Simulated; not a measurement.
# Sc2Sn2K2, a composed functional: a self-consistent calculation at fixed positions

Program: an electronic-structure code (development build), plane waves with its own PAW datasets. The cell is a known structure type with other elements put in, at an estimated volume. It was generated, and needn't be a real material.

## Input

Lengths are in Å, energies in eV and positions fractional. Keys for the starting density, mixing and convergence are left out.

```yaml
crystal:
  lattice:
    - [2.473553, 4.284317, 0.0]
    - [-2.473553, 4.284317, 0.0]
    - [0.0, 0.0, 8.075284]
  atoms:
    - { symbol: Sc, position: [0.0, 0.0, 0.02326] }
    - { symbol: Sc, position: [0.0, 0.0, 0.52326] }
    - { symbol: Sn, position: [0.6667, 0.6666, 0.8014] }
    - { symbol: Sn, position: [0.3334, 0.3333, 0.3014] }
    - { symbol: K, position: [0.6667, 0.6666, 0.22] }
    - { symbol: K, position: [0.3334, 0.3333, 0.72] }
kpoints:
  mp_grid: { grid: [4, 4, 3], shift: [0.0, 0.0, 0.5] }
magnetization:
  spin_polarized: false
scf:
  occupations: { method: fermi_dirac }
  lower_state_search: "off"
hamiltonian:
  pseudopotentials: { kind: paw }
  xc: { exchange: r2scan, correlation: pbe }
basis:
  ecutwfc: 500
```

## Result

- Free energy: -19440.8032 eV per cell, -3240.1339 eV per atom (its zero depends on the PAW datasets)
- Energy extrapolated to zero smearing: -19440.7888 eV per cell
- Valence electrons: 68
- k-points at the start of the run: 17
- Spin: not polarised

Electrons near each atom are the smooth valence density's integral over a sphere (radii in Å: Sc 1.40, Sn 1.40, K 1.40). The spheres may overlap, only waves up to 11 Å⁻¹ are summed, and the values aren't ionic charges.

| Atom | Electrons |
|---|---|
| Sc 1 | 9.16 |
| Sc 2 | 9.16 |
| Sn 3 | 12.30 |
| Sn 4 | 12.30 |
| K 5 | 8.04 |
| K 6 | 8.04 |

Long-wave Fourier components of the smooth valence density, as its integral over the cell times exp(-iG·r), in electrons:

| h k l | d, Å | Re | Im |
|---|---|---|---|
| 0 1 0 | 4.284 | -1.17 | -0.01 |
| 1 0 0 | 4.284 | -1.17 | 0.01 |
| 1 1 0 | 4.284 | -1.16 | 0.00 |
| 0 0 2 | 4.038 | -13.4 | 3.47 |
| 0 1 1 | 3.785 | -5.92 | 7.31 |
| 0 1 -1 | 3.785 | 5.91 | 7.31 |
| 1 0 1 | 3.785 | -5.91 | 7.31 |
| 1 0 -1 | 3.785 | 5.92 | 7.31 |
| 1 1 1 | 3.785 | 5.91 | -7.31 |
| 1 1 -1 | 3.785 | -5.91 | -7.31 |
| 0 1 2 | 2.938 | 22.5 | -6.36 |
| 0 1 -2 | 2.938 | 22.5 | 6.37 |
| 1 0 2 | 2.938 | 22.5 | -6.37 |
| 1 0 -2 | 2.938 | 22.5 | 6.36 |

This state isn't known to be the ground state.
